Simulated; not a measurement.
# As4Cr2, PBE: a self-consistent calculation at fixed positions

Program: an electronic-structure code (development build), plane waves with its own PAW datasets. The cell is a known structure type with other elements put in, at an estimated volume. It was generated, and needn't be a real material.

## Input

Lengths are in Å, energies in eV and positions fractional. Keys for the starting density, mixing and convergence are left out.

```yaml
crystal:
  lattice:
    - [3.662427, 0.0, 0.0]
    - [0.0, 3.662427, 0.0]
    - [0.0, 0.0, 7.501145]
  atoms:
    - { symbol: As, position: [0.0, 0.5, 0.33] }
    - { symbol: As, position: [0.5, 0.0, 0.67] }
    - { symbol: As, position: [0.0, 0.0, 0.0] }
    - { symbol: As, position: [0.5, 0.5, 0.0] }
    - { symbol: Cr, position: [0.0, 0.5, 0.735] }
    - { symbol: Cr, position: [0.5, 0.0, 0.265] }
kpoints:
  mp_grid: { grid: [5, 5, 3], shift: [0.0, 0.0, 0.0] }
magnetization:
  spin_polarized: false
scf:
  occupations: { method: fermi_dirac }
  lower_state_search: "off"
hamiltonian:
  pseudopotentials: { kind: paw }
  xc: pbe
basis:
  ecutwfc: 420
```

## Result

- Free energy: -26177.2169 eV per cell, -4362.8695 eV per atom (its zero depends on the PAW datasets)
- Energy extrapolated to zero smearing: -26177.0346 eV per cell
- Valence electrons: 88
- k-points at the start of the run: 12
- Spin: not polarised

Electrons near each atom are the smooth valence density's integral over a sphere (radii in Å: As 1.40, Cr 1.40). The spheres may overlap, only waves up to 11 Å⁻¹ are summed, and the values aren't ionic charges.

| Atom | Electrons |
|---|---|
| As 1 | 14.03 |
| As 2 | 14.03 |
| As 3 | 14.29 |
| As 4 | 14.29 |
| Cr 5 | 13.29 |
| Cr 6 | 13.29 |

Long-wave Fourier components of the smooth valence density, as its integral over the cell times exp(-iG·r), in electrons:

| h k l | d, Å | Re | Im |
|---|---|---|---|
| 0 0 1 | 7.501 | 11.9 | 0.00 |
| 0 0 2 | 3.751 | -10.4 | 0.00 |
| 0 1 1 | 3.291 | 0.00 | -1.17 |
| 0 1 -1 | 3.291 | 0.00 | 1.17 |
| 1 0 1 | 3.291 | 0.00 | 1.17 |
| 1 0 -1 | 3.291 | 0.00 | -1.17 |
| 0 1 2 | 2.620 | 0.00 | -12.3 |
| 0 1 -2 | 2.620 | 0.00 | 12.3 |
| 1 0 2 | 2.620 | 0.00 | 12.3 |
| 1 0 -2 | 2.620 | 0.00 | -12.3 |
| 1 1 0 | 2.590 | -16.6 | 0.00 |
| 1 -1 0 | 2.590 | -16.6 | 0.00 |
| 0 0 3 | 2.500 | 39.5 | 0.00 |
| 1 1 1 | 2.448 | 27.0 | 0.00 |

This state isn't known to be the ground state.
